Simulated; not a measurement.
# KRh2P2, PBE: a self-consistent calculation at fixed positions

Program: an electronic-structure code (development build), plane waves with its own PAW datasets. The cell is strained, with displaced atoms. It was generated, and needn't be a real material.

## Input

Lengths are in Å, energies in eV and positions fractional. Keys for the starting density, mixing and convergence are left out.

```yaml
crystal:
  lattice:
    - [0.039143, 3.843997, -0.007924]
    - [3.839766, 0.039143, -0.029606]
    - [1.988948, 1.954818, -6.427602]
  atoms:
    - { symbol: K, position: [0.009267, 0.984653, 0.984447] }
    - { symbol: Rh, position: [0.760951, 0.248937, 0.494156] }
    - { symbol: Rh, position: [0.234077, 0.764441, 0.501453] }
    - { symbol: P, position: [0.370511, 0.362673, 0.285769] }
    - { symbol: P, position: [0.643974, 0.651498, 0.703532] }
kpoints:
  mp_grid: { grid: [5, 5, 3], shift: [0.0, 0.5, 0.5] }
magnetization:
  spin_polarized: false
scf:
  occupations: { method: fermi_dirac }
  lower_state_search: "off"
hamiltonian:
  pseudopotentials: { kind: paw }
  xc: pbe
basis:
  ecutwfc: 420
```

## Result

- Free energy: -15858.4465 eV per cell, -3171.6893 eV per atom (its zero depends on the PAW datasets)
- Energy extrapolated to zero smearing: -15858.4235 eV per cell
- Valence electrons: 53
- k-points at the start of the run: 38
- Spin: not polarised

Electrons near each atom are the smooth valence density's integral over a sphere (radii in Å: K 1.40, Rh 1.40, P 1.39). The spheres may overlap, only waves up to 11 Å⁻¹ are summed, and the values aren't ionic charges.

| Atom | Electrons |
|---|---|
| K 1 | 7.88 |
| Rh 2 | 16.67 |
| Rh 3 | 16.68 |
| P 4 | 4.90 |
| P 5 | 5.00 |

Long-wave Fourier components of the smooth valence density, as its integral over the cell times exp(-iG·r), in electrons:

| h k l | d, Å | Re | Im |
|---|---|---|---|
| 0 0 1 | 6.408 | -24.9 | 0.26 |
| 0 1 1 | 3.693 | 0.94 | 1.23 |
| 1 0 1 | 3.685 | 1.50 | 0.22 |
| 1 0 0 | 3.678 | 4.67 | -0.16 |
| 0 1 0 | 3.662 | 3.96 | 0.67 |
| 0 0 2 | 3.204 | 24.1 | 1.41 |
| 0 1 2 | 2.877 | 9.49 | 1.43 |
| 1 0 2 | 2.863 | 8.48 | 0.76 |
| 1 0 -1 | 2.852 | 5.28 | -0.96 |
| 0 1 -1 | 2.834 | 6.99 | -0.19 |
| 1 1 1 | 2.744 | -12.3 | 0.70 |
| 1 -1 0 | 2.689 | -11.9 | -1.81 |
| 1 1 2 | 2.535 | 21.7 | 1.03 |
| 1 1 0 | 2.510 | 21.8 | -0.27 |

This state isn't known to be the ground state.
